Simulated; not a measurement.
# S2F2Tb2, PBE: a self-consistent calculation at fixed positions

Program: an electronic-structure code (development build), plane waves with its own PAW datasets. The cell matches entry 1532169 of the Crystallography Open Database, at 1.022 times its volume per atom.

## Input

Lengths are in Å, energies in eV and positions fractional. Keys for the starting density, mixing and convergence are left out.

```yaml
crystal:
  lattice:
    - [3.8376, 0.0, 0.0]
    - [0.0, 3.8376, 0.0]
    - [0.0, 0.0, 6.887778]
  atoms:
    - { symbol: S, position: [0.25, 0.25, 0.6461] }
    - { symbol: S, position: [0.75, 0.75, 0.3539] }
    - { symbol: F, position: [0.75, 0.25, 0.0] }
    - { symbol: F, position: [0.25, 0.75, 0.0] }
    - { symbol: Tb, position: [0.25, 0.25, 0.22887] }
    - { symbol: Tb, position: [0.75, 0.75, 0.77113] }
kpoints:
  mp_grid: { grid: [5, 5, 3], shift: [0.0, 0.0, 0.0] }
magnetization:
  spin_polarized: false
scf:
  occupations: { method: fermi_dirac }
  lower_state_search: "off"
hamiltonian:
  pseudopotentials: { kind: paw }
  xc: pbe
basis:
  ecutwfc: 420
```

## Result

- Free energy: -23309.2480 eV per cell, -3884.8747 eV per atom (its zero depends on the PAW datasets)
- Energy extrapolated to zero smearing: -23308.4374 eV per cell
- Valence electrons: 64
- k-points at the start of the run: 12
- Spin: not polarised

Electrons near each atom are the smooth valence density's integral over a sphere (radii in Å: S 1.32, F 0.96, Tb 1.40). The spheres may overlap, only waves up to 11 Å⁻¹ are summed, and the values aren't ionic charges.

| Atom | Electrons |
|---|---|
| S 1 | 5.36 |
| S 2 | 5.36 |
| F 3 | 6.72 |
| F 4 | 6.72 |
| Tb 5 | 16.75 |
| Tb 6 | 16.75 |

Long-wave Fourier components of the smooth valence density, as its integral over the cell times exp(-iG·r), in electrons:

| h k l | d, Å | Re | Im |
|---|---|---|---|
| 0 0 1 | 6.888 | 11.5 | 0.00 |
| 0 0 2 | 3.444 | -14.7 | 0.00 |
| 0 1 1 | 3.352 | -19.8 | 0.00 |
| 0 1 -1 | 3.352 | 19.8 | 0.00 |
| 1 0 1 | 3.352 | -19.8 | 0.00 |
| 1 0 -1 | 3.352 | 19.8 | 0.00 |
| 1 1 0 | 2.714 | -15.4 | 0.00 |
| 1 -1 0 | 2.714 | 15.4 | 0.00 |
| 0 1 2 | 2.563 | -8.99 | 0.00 |
| 0 1 -2 | 2.563 | 8.99 | 0.00 |
| 1 0 2 | 2.563 | -8.99 | 0.00 |
| 1 0 -2 | 2.563 | 8.99 | 0.00 |
| 1 1 1 | 2.525 | 9.46 | 0.00 |
| 1 1 -1 | 2.525 | 9.46 | 0.00 |

This state isn't known to be the ground state.
